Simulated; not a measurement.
# Er2B6Mo2, PBE: a self-consistent calculation at fixed positions

Program: an electronic-structure code (development build), plane waves with its own PAW datasets. The cell is strained, with displaced atoms. It was generated, and needn't be a real material.

## Input

Lengths are in Å, energies in eV and positions fractional. Keys for the starting density, mixing and convergence are left out.

```yaml
crystal:
  lattice:
    - [6.773779, 0.056489, 0.001434]
    - [0.026217, 3.114412, -0.050068]
    - [-1.081312, -0.093007, 5.197049]
  atoms:
    - { symbol: Er, position: [0.294511, 0.259803, 0.827373] }
    - { symbol: Er, position: [0.706971, 0.751943, 0.1754] }
    - { symbol: B, position: [0.996951, 0.246785, 0.410278] }
    - { symbol: B, position: [0.012239, 0.757594, 0.5904] }
    - { symbol: Mo, position: [0.781591, 0.258616, 0.683713] }
    - { symbol: Mo, position: [0.22151, 0.754569, 0.312107] }
    - { symbol: B, position: [0.990341, 0.260465, 0.082766] }
    - { symbol: B, position: [0.999195, 0.755062, 0.913078] }
    - { symbol: B, position: [0.467499, 0.25133, 0.411334] }
    - { symbol: B, position: [0.524244, 0.760525, 0.581636] }
kpoints:
  mp_grid: { grid: [3, 6, 4], shift: [0.5, 0.0, 0.5] }
magnetization:
  spin_polarized: false
scf:
  occupations: { method: fermi_dirac }
  lower_state_search: "off"
hamiltonian:
  pseudopotentials: { kind: paw }
  xc: pbe
basis:
  ecutwfc: 420
```

## Result

- Free energy: -35025.2190 eV per cell, -3502.5219 eV per atom (its zero depends on the PAW datasets)
- Energy extrapolated to zero smearing: -35024.7139 eV per cell
- Valence electrons: 90
- k-points at the start of the run: 36
- Spin: not polarised

Electrons near each atom are the smooth valence density's integral over a sphere (radii in Å: Er 1.40, B 1.15, Mo 1.40). The spheres may overlap, only waves up to 11 Å⁻¹ are summed, and the values aren't ionic charges.

| Atom | Electrons |
|---|---|
| Er 1 | 20.31 |
| Er 2 | 20.31 |
| B 3 | 3.43 |
| B 4 | 3.42 |
| Mo 5 | 13.08 |
| Mo 6 | 13.12 |
| B 7 | 3.40 |
| B 8 | 3.41 |
| B 9 | 3.18 |
| B 10 | 3.16 |

Long-wave Fourier components of the smooth valence density, as its integral over the cell times exp(-iG·r), in electrons:

| h k l | d, Å | Re | Im |
|---|---|---|---|
| 1 0 0 | 6.632 | -0.98 | -0.11 |
| 0 0 1 | 5.195 | 4.38 | -0.29 |
| 1 0 -1 | 4.565 | -13.6 | -0.35 |
| 1 0 1 | 3.738 | 8.88 | 0.00 |
| 2 0 0 | 3.316 | -32.9 | 0.76 |
| 0 1 0 | 3.113 | -0.79 | 0.04 |
| 2 0 -1 | 3.095 | 10.2 | -0.18 |
| 1 1 0 | 2.829 | -12.8 | 0.37 |
| 1 -1 0 | 2.807 | 13.0 | 0.44 |
| 0 1 -1 | 2.709 | -33.3 | 1.21 |
| 0 1 1 | 2.633 | 31.7 | -1.33 |
| 1 1 -1 | 2.615 | -10.6 | 0.58 |
| 1 0 -2 | 2.605 | -26.6 | 0.19 |
| 0 0 2 | 2.598 | -21.1 | 0.12 |

This state isn't known to be the ground state.
